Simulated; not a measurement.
# CdSe, r2SCAN: a self-consistent calculation at fixed positions

Program: an electronic-structure code (development build), plane waves with its own PAW datasets. The cell is a known structure type with other elements put in, at an estimated volume. It was generated, and needn't be a real material.

## Input

Lengths are in Å, energies in eV and positions fractional. Keys for the starting density, mixing and convergence are left out.

```yaml
crystal:
  lattice:
    - [0.0, 3.004228, 3.004228]
    - [3.004228, 0.0, 3.004228]
    - [3.004228, 3.004228, 0.0]
  atoms:
    - { symbol: Cd, position: [0.0, 0.0, 0.0] }
    - { symbol: Se, position: [0.25, 0.25, 0.25] }
kpoints:
  mp_grid: { grid: [5, 5, 5], shift: [0.0, 0.0, 0.0] }
magnetization:
  spin_polarized: false
scf:
  occupations: { method: fermi_dirac }
  lower_state_search: "off"
hamiltonian:
  pseudopotentials: { kind: paw }
  xc: r2scan
basis:
  ecutwfc: 500
```

## Result

- Free energy: -13747.7876 eV per cell, -6873.8938 eV per atom (its zero depends on the PAW datasets)
- Energy extrapolated to zero smearing: -13747.7876 eV per cell
- Valence electrons: 36
- k-points at the start of the run: 10
- Spin: not polarised

Electrons near each atom are the smooth valence density's integral over a sphere (radii in Å: Cd 1.40, Se 1.40). The spheres may overlap, only waves up to 11 Å⁻¹ are summed, and the values aren't ionic charges.

| Atom | Electrons |
|---|---|
| Cd 1 | 18.80 |
| Se 2 | 15.19 |

Long-wave Fourier components of the smooth valence density, as its integral over the cell times exp(-iG·r), in electrons:

| h k l | d, Å | Re | Im |
|---|---|---|---|
| 0 0 1 | 3.469 | 14.6 | -11.9 |
| 0 1 0 | 3.469 | 14.6 | -11.9 |
| 1 0 0 | 3.469 | 14.6 | -11.9 |
| 1 1 1 | 3.469 | 14.6 | 11.9 |
| 0 1 1 | 3.004 | 2.55 | 0.00 |
| 1 0 1 | 3.004 | 2.55 | 0.00 |
| 1 1 0 | 3.004 | 2.55 | 0.00 |
| 0 1 -1 | 2.124 | 18.2 | 0.00 |
| 1 0 -1 | 2.124 | 18.2 | 0.00 |
| 1 1 2 | 2.124 | 18.2 | 0.00 |
| 1 2 1 | 2.124 | 18.2 | 0.00 |
| 1 -1 0 | 2.124 | 18.2 | 0.00 |
| 2 1 1 | 2.124 | 18.2 | 0.00 |
| 0 1 2 | 1.812 | 8.11 | 6.96 |

This state isn't known to be the ground state.
